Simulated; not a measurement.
# KCr4N6, a composed functional +U: a self-consistent calculation at fixed positions

Program: an electronic-structure code (development build), plane waves with its own PAW datasets. The cell is a known structure type with other elements put in, at an estimated volume. It was generated, and needn't be a real material.

## Input

Lengths are in Å, energies in eV and positions fractional. Keys for the starting density, mixing and convergence are left out.

```yaml
crystal:
  lattice:
    - [4.07037041, 0.0, 0.0]
    - [0.0, 4.07037041, 0.0]
    - [0.0, 0.0, 8.11792799]
  atoms:
    - { symbol: K, position: [0.0, 0.0, 0.0] }
    - { symbol: Cr, position: [0.0, 0.5, 0.5] }
    - { symbol: Cr, position: [0.5, 0.0, 0.5] }
    - { symbol: Cr, position: [0.5, 0.5, 0.2418] }
    - { symbol: Cr, position: [0.5, 0.5, 0.7582] }
    - { symbol: "N", position: [0.5, 0.5, 0.0] }
    - { symbol: "N", position: [0.5, 0.0, 0.247] }
    - { symbol: "N", position: [0.0, 0.5, 0.247] }
    - { symbol: "N", position: [0.5, 0.0, 0.753] }
    - { symbol: "N", position: [0.0, 0.5, 0.753] }
    - { symbol: "N", position: [0.0, 0.0, 0.5] }
kpoints:
  mp_grid: { grid: [5, 5, 3], shift: [0.5, 0.5, 0.0] }
magnetization:
  spin_polarized: false
scf:
  occupations: { method: cold, width: 0.0832 }
  lower_state_search: "off"
hamiltonian:
  pseudopotentials: { kind: paw }
  xc: { exchange: { slater: 0.72, rpw86: 0.28 }, correlation: pbe }
  hubbard:
    projectors: all-electron-ortho-atomic
    sites: [{ species: Cr, l: d, u: 4.33, j: 0.44 }]
basis:
  ecutwfc: 420
```

## Result

- Free energy: -17022.9065 eV per cell, -1547.5370 eV per atom (its zero depends on the PAW datasets)
- Energy extrapolated to zero smearing: -17022.9106 eV per cell
- Valence electrons: 95
- k-points at the start of the run: 12
- Spin: not polarised

Electrons near each atom are the smooth valence density's integral over a sphere (radii in Å: K 1.40, Cr 1.40, N 1.02). The spheres may overlap, only waves up to 11 Å⁻¹ are summed, and the values aren't ionic charges.

| Atom | Electrons |
|---|---|
| K 1 | 7.92 |
| Cr 2 | 13.70 |
| Cr 3 | 13.70 |
| Cr 4 | 13.93 |
| Cr 5 | 13.93 |
| N 6 | 4.53 |
| N 7 | 4.60 |
| N 8 | 4.60 |
| N 9 | 4.60 |
| N 10 | 4.60 |
| N 11 | 4.71 |

Eigenvalues of the Hubbard occupation matrices (for one spin):

- Cr 2 3d: 0.30 0.41 0.48 0.56 0.67
- Cr 3 3d: 0.30 0.41 0.48 0.56 0.67
- Cr 4 3d: 0.40 0.44 0.46 0.55 0.55
- Cr 5 3d: 0.40 0.44 0.46 0.55 0.55

Long-wave Fourier components of the smooth valence density, as its integral over the cell times exp(-iG·r), in electrons:

| h k l | d, Å | Re | Im |
|---|---|---|---|
| 0 0 1 | 8.118 | -16.2 | 0.00 |
| 0 1 0 | 4.070 | -15.5 | 0.00 |
| 1 0 0 | 4.070 | -15.5 | 0.00 |
| 0 0 2 | 4.059 | -1.46 | 0.00 |
| 0 1 1 | 3.639 | -2.71 | 0.00 |
| 0 1 -1 | 3.639 | -2.71 | 0.00 |
| 1 0 1 | 3.639 | -2.71 | 0.00 |
| 1 0 -1 | 3.639 | -2.71 | 0.00 |
| 1 1 0 | 2.878 | -1.51 | 0.00 |
| 1 -1 0 | 2.878 | -1.51 | 0.00 |
| 0 1 2 | 2.874 | 22.6 | 0.00 |
| 0 1 -2 | 2.874 | 22.6 | 0.00 |
| 1 0 2 | 2.874 | 22.6 | 0.00 |
| 1 0 -2 | 2.874 | 22.6 | 0.00 |

This state isn't known to be the ground state.
